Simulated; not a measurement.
# Tm, r2SCAN: a self-consistent calculation at fixed positions

Program: an electronic-structure code (development build), plane waves with its own PAW datasets. The cell is a known structure type with other elements put in, then strained and with its atoms displaced. It was generated, and needn't be a real material.

## Input

Lengths are in Å, energies in eV and positions fractional. Keys for the starting density, mixing and convergence are left out.

```yaml
crystal:
  lattice:
    - [0.02826, 3.694706, 0.050148]
    - [3.578032, 0.02826, -0.000162]
    - [1.803282, 1.819389, -2.986267]
  atoms:
    - { symbol: Tm, position: [0.979231, 0.053726, 0.975944] }
kpoints:
  mp_grid: { grid: [6, 6, 6], shift: [0.0, 0.0, 0.5] }
magnetization:
  spin_polarized: false
scf:
  occupations: { method: methfessel_paxton, width: 0.054 }
hamiltonian:
  pseudopotentials: { kind: paw }
  xc: r2scan
basis:
  ecutwfc: 500
```

## Result

- Free energy: -12921.7064 eV per cell, -12921.7064 eV per atom (its zero depends on the PAW datasets)
- Energy extrapolated to zero smearing: -12921.7050 eV per cell
- Valence electrons: 23
- k-points at the start of the run: 108
- Spin: not polarised

Electrons near each atom are the smooth valence density's integral over a sphere (radii in Å: Tm 1.40). The spheres may overlap, only waves up to 11 Å⁻¹ are summed, and the values aren't ionic charges.

| Atom | Electrons |
|---|---|
| Tm 1 | 20.77 |

Long-wave Fourier components of the smooth valence density, as its integral over the cell times exp(-iG·r), in electrons:

| h k l | d, Å | Re | Im |
|---|---|---|---|
| 1 0 0 | 3.188 | 16.1 | 2.12 |
| 1 0 1 | 3.110 | 15.4 | 4.46 |
| 0 1 1 | 3.076 | 15.7 | -2.96 |
| 0 1 0 | 3.075 | 15.1 | -5.29 |
| 0 0 1 | 3.010 | 15.6 | 2.38 |
| 1 1 1 | 2.590 | 14.5 | -0.81 |
| 1 -1 0 | 2.550 | 12.8 | 6.49 |
| 1 1 0 | 1.982 | 11.4 | -2.40 |
| 1 -1 -1 | 1.965 | 11.0 | 3.61 |
| 1 1 2 | 1.945 | 11.4 | 1.09 |
| 1 -1 1 | 1.927 | 9.25 | 6.59 |
| 2 0 1 | 1.847 | 9.91 | 4.33 |
| 0 2 1 | 1.789 | 9.02 | -5.21 |
| 1 0 -1 | 1.784 | 10.4 | -0.21 |

This state isn't known to be the ground state.
